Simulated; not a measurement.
# Pt4P8, r2SCAN: a self-consistent calculation at fixed positions

Program: an electronic-structure code (development build), plane waves with its own PAW datasets. The cell is strained, with displaced atoms. It was generated, and needn't be a real material.

## Input

Lengths are in Å, energies in eV and positions fractional. Keys for the starting density, mixing and convergence are left out.

```yaml
crystal:
  lattice:
    - [5.737773, 0.049823, -0.029786]
    - [0.049823, 5.794357, 0.015285]
    - [-0.029786, 0.015285, 5.717924]
  atoms:
    - { symbol: Pt, position: [0.986072, 0.984349, 0.994587] }
    - { symbol: Pt, position: [0.481665, 0.990469, 0.461375] }
    - { symbol: Pt, position: [0.510105, 0.459081, 0.978738] }
    - { symbol: Pt, position: [0.05229, 0.518442, 0.52509] }
    - { symbol: P, position: [0.389723, 0.390471, 0.361684] }
    - { symbol: P, position: [0.115355, 0.613979, 0.873159] }
    - { symbol: P, position: [0.868861, 0.097501, 0.619947] }
    - { symbol: P, position: [0.631275, 0.903191, 0.122213] }
    - { symbol: P, position: [0.634215, 0.611398, 0.584019] }
    - { symbol: P, position: [0.893218, 0.314715, 0.122178] }
    - { symbol: P, position: [0.102762, 0.894916, 0.365776] }
    - { symbol: P, position: [0.362188, 0.106642, 0.935327] }
kpoints:
  mp_grid: { grid: [3, 3, 3], shift: [0.0, 0.0, 0.0] }
magnetization:
  spin_polarized: false
scf:
  occupations: { method: fermi_dirac }
  lower_state_search: "off"
hamiltonian:
  pseudopotentials: { kind: paw }
  xc: r2scan
basis:
  ecutwfc: 500
```

## Result

- Free energy: -56224.0090 eV per cell, -4685.3341 eV per atom (its zero depends on the PAW datasets)
- Energy extrapolated to zero smearing: -56223.9931 eV per cell
- Valence electrons: 112
- k-points at the start of the run: 14
- Spin: not polarised

Electrons near each atom are the smooth valence density's integral over a sphere (radii in Å: Pt 1.40, P 1.39). The spheres may overlap, only waves up to 11 Å⁻¹ are summed, and the values aren't ionic charges.

| Atom | Electrons |
|---|---|
| Pt 1 | 17.94 |
| Pt 2 | 17.42 |
| Pt 3 | 17.31 |
| Pt 4 | 17.49 |
| P 5 | 5.01 |
| P 6 | 5.12 |
| P 7 | 4.71 |
| P 8 | 5.25 |
| P 9 | 4.68 |
| P 10 | 4.97 |
| P 11 | 5.08 |
| P 12 | 5.03 |

Long-wave Fourier components of the smooth valence density, as its integral over the cell times exp(-iG·r), in electrons:

| h k l | d, Å | Re | Im |
|---|---|---|---|
| 0 1 0 | 5.794 | 2.37 | -0.70 |
| 1 0 0 | 5.737 | 0.05 | -3.80 |
| 0 0 1 | 5.718 | 1.04 | -0.86 |
| 1 1 0 | 4.112 | 2.04 | 9.24 |
| 0 1 1 | 4.081 | 1.28 | -13.4 |
| 1 0 -1 | 4.071 | 0.64 | 1.50 |
| 0 1 -1 | 4.059 | 2.87 | 1.81 |
| 1 -1 0 | 4.042 | 0.47 | -1.28 |
| 1 0 1 | 4.029 | 0.51 | 11.1 |
| 1 1 -1 | 3.344 | 40.3 | -1.16 |
| 1 1 1 | 3.333 | 36.7 | 4.13 |
| 1 -1 -1 | 3.318 | 38.7 | -7.33 |
| 1 -1 1 | 3.283 | 38.7 | -3.08 |
| 0 2 0 | 2.897 | 41.6 | 5.62 |

This state isn't known to be the ground state.
